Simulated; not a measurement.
# PdLi2O2, a composed functional: a self-consistent calculation at fixed positions

Program: an electronic-structure code (development build), plane waves with its own PAW datasets. The cell is strained, with displaced atoms. It was generated, and needn't be a real material.

## Input

Lengths are in Å, energies in eV and positions fractional. Keys for the starting density, mixing and convergence are left out.

```yaml
crystal:
  lattice:
    - [0.006342, 2.96974, 0.004119]
    - [3.736709, 0.007973, 0.015844]
    - [1.851712, 1.482382, -4.667638]
  atoms:
    - { symbol: Pd, position: [0.001008, 0.003646, 0.010519], spin: 1.0 }
    - { symbol: Li, position: [0.275504, 0.257134, 0.442547] }
    - { symbol: Li, position: [0.731744, 0.724311, 0.5249] }
    - { symbol: O, position: [0.66766, 0.16989, 0.70892] }
    - { symbol: O, position: [0.371844, 0.845351, 0.303222] }
kpoints:
  mp_grid: { grid: [4, 3, 2], shift: [0, 0, 0] }
magnetization:
  spin_polarized: true
scf:
  occupations: { method: fermi_dirac }
hamiltonian:
  pseudopotentials: { kind: paw }
  xc:
    exchange: pbe
    correlation: pbe
    exx: { coeff: 0.349, omega: 0.229 }
basis:
  ecutwfc: 420
```

## Result

The hybrid ran on the mesh above. Its free energy and density were then corrected to a 6×5×4 mesh, by adding the change that a PBE run showed between the two meshes.

- Free energy: -8522.0511 eV per cell, -1704.4102 eV per atom (its zero depends on the PAW datasets)
- Valence electrons: 36
- k-points at the start of the run: 14
- Spin: collinear, with every site's spin moment under 0.01 μB

Electrons near each atom are the smooth valence density's integral over a sphere (radii in Å: Pd 1.40, Li 1.40, O 0.95). The spheres may overlap, only waves up to 11 Å⁻¹ are summed, and the values aren't ionic charges.

| Atom | Electrons |
|---|---|
| Pd 1 | 17.60 |
| Li 2 | 3.86 |
| Li 3 | 4.36 |
| O 4 | 5.74 |
| O 5 | 5.81 |

Long-wave Fourier components of the smooth valence density, as the integral over the cell of the density times exp(-iG·r), in electrons:

| h k l | d, Å | Re | Im |
|---|---|---|---|
| 0 0 1 | 4.678 | 7.06 | -1.30 |
| 0 1 0 | 3.480 | 17.5 | -0.55 |
| 0 1 1 | 3.460 | 18.5 | -1.81 |
| 1 0 0 | 2.833 | 5.45 | 0.59 |
| 1 0 1 | 2.828 | 5.57 | 0.00 |
| 0 1 -1 | 2.404 | 3.19 | 0.45 |
| 0 1 2 | 2.384 | 3.62 | -0.24 |
| 0 0 2 | 2.339 | 5.98 | -0.17 |
| 1 1 1 | 2.330 | 5.18 | 1.13 |
| 1 -1 0 | 2.320 | 5.09 | 0.44 |
| 1 0 -1 | 2.154 | 15.9 | -0.19 |
| 1 0 2 | 2.148 | 15.7 | -2.24 |
| 1 1 0 | 2.092 | 7.32 | -0.78 |
| 1 -1 1 | 2.081 | 7.32 | -0.74 |

This state isn't known to be the ground state.
